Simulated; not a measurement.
# Ti4O6, r2SCAN0: a self-consistent calculation at fixed positions

Program: an electronic-structure code (development build), plane waves with its own PAW datasets. The cell is strained, with displaced atoms. It was generated, and needn't be a real material.

## Input

Lengths are in Å, energies in eV and positions fractional. Keys for the starting density, mixing and convergence are left out.

```yaml
crystal:
  lattice:
    - [5.15898729, 0.08876621, 0.07071108]
    - [2.89691521, 4.40436378, -0.02708811]
    - [2.90425345, 1.52742401, 4.24127839]
  atoms:
    - { symbol: Ti, position: [0.10815741, 0.11135059, 0.09221922] }
    - { symbol: Ti, position: [0.40253931, 0.40364706, 0.3975286] }
    - { symbol: Ti, position: [0.90394227, 0.89905936, 0.90503653] }
    - { symbol: Ti, position: [0.60602614, 0.60495602, 0.59610145] }
    - { symbol: O, position: [0.70639281, 0.80193901, 0.23200942] }
    - { symbol: O, position: [0.2559181, 0.7037389, 0.79007463] }
    - { symbol: O, position: [0.79828912, 0.24613687, 0.69910291] }
    - { symbol: O, position: [0.28685637, 0.20556985, 0.76211108] }
    - { symbol: O, position: [0.72819572, 0.31828314, 0.20877117] }
    - { symbol: O, position: [0.19820038, 0.73672806, 0.32103932] }
kpoints:
  mp_grid: { grid: [3, 3, 3], shift: [0, 0, 0] }
magnetization:
  spin_polarized: false
scf:
  occupations: { method: fermi_dirac, width: 0.0705 }
hamiltonian:
  pseudopotentials: { kind: paw }
  xc: r2scan0
basis:
  ecutwfc: 500
```

## Result

The hybrid ran on the mesh above. Its free energy and density were then corrected to a 5×4×4 mesh, by adding the change that an r2SCAN run showed between the two meshes.

- Free energy: -13391.5146 eV per cell, -1339.1515 eV per atom (its zero depends on the PAW datasets)
- Valence electrons: 84
- k-points at the start of the run: 14
- Spin: not polarised

Electrons near each atom are the smooth valence density's integral over a sphere (radii in Å: Ti 1.40, O 0.95). The spheres may overlap, only waves up to 11 Å⁻¹ are summed, and the values aren't ionic charges.

| Atom | Electrons |
|---|---|
| Ti 1 | 15.81 |
| Ti 2 | 17.28 |
| Ti 3 | 17.00 |
| Ti 4 | 16.18 |
| O 5 | 6.63 |
| O 6 | 6.87 |
| O 7 | 6.55 |
| O 8 | 6.63 |
| O 9 | 6.94 |
| O 10 | 6.58 |

Long-wave Fourier components of the smooth valence density, as its integral over the cell times exp(-iG·r), in electrons:

| h k l | d, Å | Re | Im |
|---|---|---|---|
| 1 1 1 | 4.404 | -1.07 | 0.15 |
| 0 0 1 | 4.223 | 0.09 | 0.12 |
| 0 1 0 | 4.130 | -1.26 | 0.10 |
| 1 0 0 | 3.963 | -0.31 | -0.22 |
| 1 0 1 | 3.633 | 19.6 | 1.22 |
| 1 1 0 | 3.631 | 18.4 | -0.07 |
| 0 1 1 | 3.573 | 19.7 | 0.36 |
| 1 1 2 | 2.678 | -28.9 | 1.67 |
| 1 2 1 | 2.630 | -29.1 | 2.95 |
| 0 1 -1 | 2.573 | 17.9 | -2.20 |
| 2 1 1 | 2.564 | -28.6 | 1.63 |
| 1 0 -1 | 2.471 | 15.6 | -1.08 |
| 1 -1 0 | 2.434 | 17.1 | -0.26 |
| 2 1 2 | 2.259 | 0.40 | 0.48 |

This state isn't known to be the ground state.
